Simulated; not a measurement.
# BaYRh2O5, a composed functional: a self-consistent calculation at fixed positions

Program: an electronic-structure code (development build), plane waves with its own PAW datasets. The cell is a known structure type with other elements put in, at an estimated volume. It was generated, and needn't be a real material.

## Input

Lengths are in Å, energies in eV and positions fractional. Keys for the starting density, mixing and convergence are left out.

```yaml
crystal:
  lattice:
    - [3.994294, 0.0, 0.0]
    - [0.0, 3.994294, 0.0]
    - [0.0, 0.0, 7.6991]
  atoms:
    - { symbol: Ba, position: [0.0, 0.0, 0.0] }
    - { symbol: "Y", position: [0.0, 0.0, 0.5] }
    - { symbol: Rh, position: [0.5, 0.5, 0.2593] }
    - { symbol: Rh, position: [0.5, 0.5, 0.7407] }
    - { symbol: O, position: [0.5, 0.5, 0.0] }
    - { symbol: O, position: [0.0, 0.5, 0.3122] }
    - { symbol: O, position: [0.5, 0.0, 0.3122] }
    - { symbol: O, position: [0.0, 0.5, 0.6878] }
    - { symbol: O, position: [0.5, 0.0, 0.6878] }
kpoints:
  mp_grid: { grid: [5, 5, 3], shift: [0.5, 0.5, 0.0] }
magnetization:
  spin_polarized: false
scf:
  occupations: { method: methfessel_paxton, width: 0.0203 }
  lower_state_search: "off"
hamiltonian:
  pseudopotentials: { kind: paw }
  xc:
    exchange: { pbe: { weight: 1.0, kappa: 0.802, mu: 0.1344 } }
    correlation: pbesol
basis:
  ecutwfc: 420
```

## Result

- Free energy: -25183.6654 eV per cell, -2798.1850 eV per atom (its zero depends on the PAW datasets)
- Energy extrapolated to zero smearing: -25183.6653 eV per cell
- Valence electrons: 85
- k-points at the start of the run: 12
- Spin: not polarised

Electrons near each atom are the smooth valence density's integral over a sphere (radii in Å: Ba 1.40, Y 1.40, Rh 1.40, O 0.95). The spheres may overlap, only waves up to 11 Å⁻¹ are summed, and the values aren't ionic charges.

| Atom | Electrons |
|---|---|
| Ba 1 | 7.36 |
| Y 2 | 8.78 |
| Rh 3 | 16.61 |
| Rh 4 | 16.61 |
| O 5 | 5.65 |
| O 6 | 5.65 |
| O 7 | 5.65 |
| O 8 | 5.65 |
| O 9 | 5.65 |

Long-wave Fourier components of the smooth valence density, as its integral over the cell times exp(-iG·r), in electrons:

| h k l | d, Å | Re | Im |
|---|---|---|---|
| 0 0 1 | 7.699 | -6.13 | 0.00 |
| 0 1 0 | 3.994 | -18.7 | 0.00 |
| 1 0 0 | 3.994 | -18.7 | 0.00 |
| 0 0 2 | 3.850 | -22.6 | 0.00 |
| 0 1 1 | 3.546 | -5.25 | 0.00 |
| 0 1 -1 | 3.546 | -5.25 | 0.00 |
| 1 0 1 | 3.546 | -5.25 | 0.00 |
| 1 0 -1 | 3.546 | -5.25 | 0.00 |
| 1 1 0 | 2.824 | 15.2 | 0.00 |
| 1 -1 0 | 2.824 | 15.2 | 0.00 |
| 0 1 2 | 2.772 | 23.1 | 0.00 |
| 0 1 -2 | 2.772 | 23.1 | 0.00 |
| 1 0 2 | 2.772 | 23.1 | 0.00 |
| 1 0 -2 | 2.772 | 23.1 | 0.00 |

This state isn't known to be the ground state.
